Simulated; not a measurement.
# Ba2Ag2Bi2, PBE: a self-consistent calculation at fixed positions

Program: an electronic-structure code (development build), plane waves with its own PAW datasets. The cell matches entry 2200912 of the Crystallography Open Database, at 0.995 times its volume per atom.

## Input

Lengths are in Å, energies in eV and positions fractional. Keys for the starting density, mixing and convergence are left out.

```yaml
crystal:
  lattice:
    - [4.9335472, 0.0, 0.0]
    - [-2.4667736, 4.27257985, 0.0]
    - [0.0, 0.0, 9.10893948]
  atoms:
    - { symbol: Ba, position: [0.0, 0.0, 0.0] }
    - { symbol: Ba, position: [0.0, 0.0, 0.5] }
    - { symbol: Ag, position: [0.3333, 0.6667, 0.25] }
    - { symbol: Ag, position: [0.6666, 0.3333, 0.75] }
    - { symbol: Bi, position: [0.3333, 0.6667, 0.75] }
    - { symbol: Bi, position: [0.6666, 0.3333, 0.25] }
kpoints:
  mp_grid: { grid: [4, 4, 2], shift: [0.0, 0.0, 0.5] }
magnetization:
  spin_polarized: true
scf:
  occupations: { method: gaussian, width: 0.0895 }
hamiltonian:
  pseudopotentials: { kind: paw }
  xc: pbe
basis:
  ecutwfc: 420
```

## Result

- Free energy: -51877.1519 eV per cell, -8646.1920 eV per atom (its zero depends on the PAW datasets)
- Energy extrapolated to zero smearing: -51877.1499 eV per cell
- Valence electrons: 88
- k-points at the start of the run: 7
- Spin: collinear, with every site's spin moment under 0.01 μB

Electrons near each atom are the smooth valence density's integral over a sphere (radii in Å: Ba 1.40, Ag 1.40, Bi 1.40). The spheres may overlap, only waves up to 11 Å⁻¹ are summed, and the values aren't ionic charges.

| Atom | Electrons |
|---|---|
| Ba 1 | 7.36 |
| Ba 2 | 7.36 |
| Ag 3 | 18.07 |
| Ag 4 | 18.07 |
| Bi 5 | 13.00 |
| Bi 6 | 13.00 |

Long-wave Fourier components of the smooth valence density, as its integral over the cell times exp(-iG·r), in electrons:

| h k l | d, Å | Re | Im |
|---|---|---|---|
| 0 0 2 | 4.554 | -41.8 | 0.00 |
| 0 1 0 | 4.273 | -15.0 | 0.00 |
| 1 0 0 | 4.273 | -15.0 | -0.01 |
| 1 -1 0 | 4.273 | -15.0 | -0.01 |
| 0 1 1 | 3.868 | 8.07 | 0.00 |
| 0 1 -1 | 3.868 | -8.07 | 0.00 |
| 1 0 1 | 3.868 | -8.07 | 0.00 |
| 1 0 -1 | 3.868 | 8.07 | 0.00 |
| 1 -1 1 | 3.868 | 8.07 | 0.00 |
| 1 -1 -1 | 3.868 | -8.07 | 0.00 |
| 0 1 2 | 3.116 | 28.5 | 0.00 |
| 0 1 -2 | 3.116 | 28.5 | 0.00 |
| 1 0 2 | 3.116 | 28.5 | 0.01 |
| 1 0 -2 | 3.116 | 28.5 | 0.01 |

This state isn't known to be the ground state.
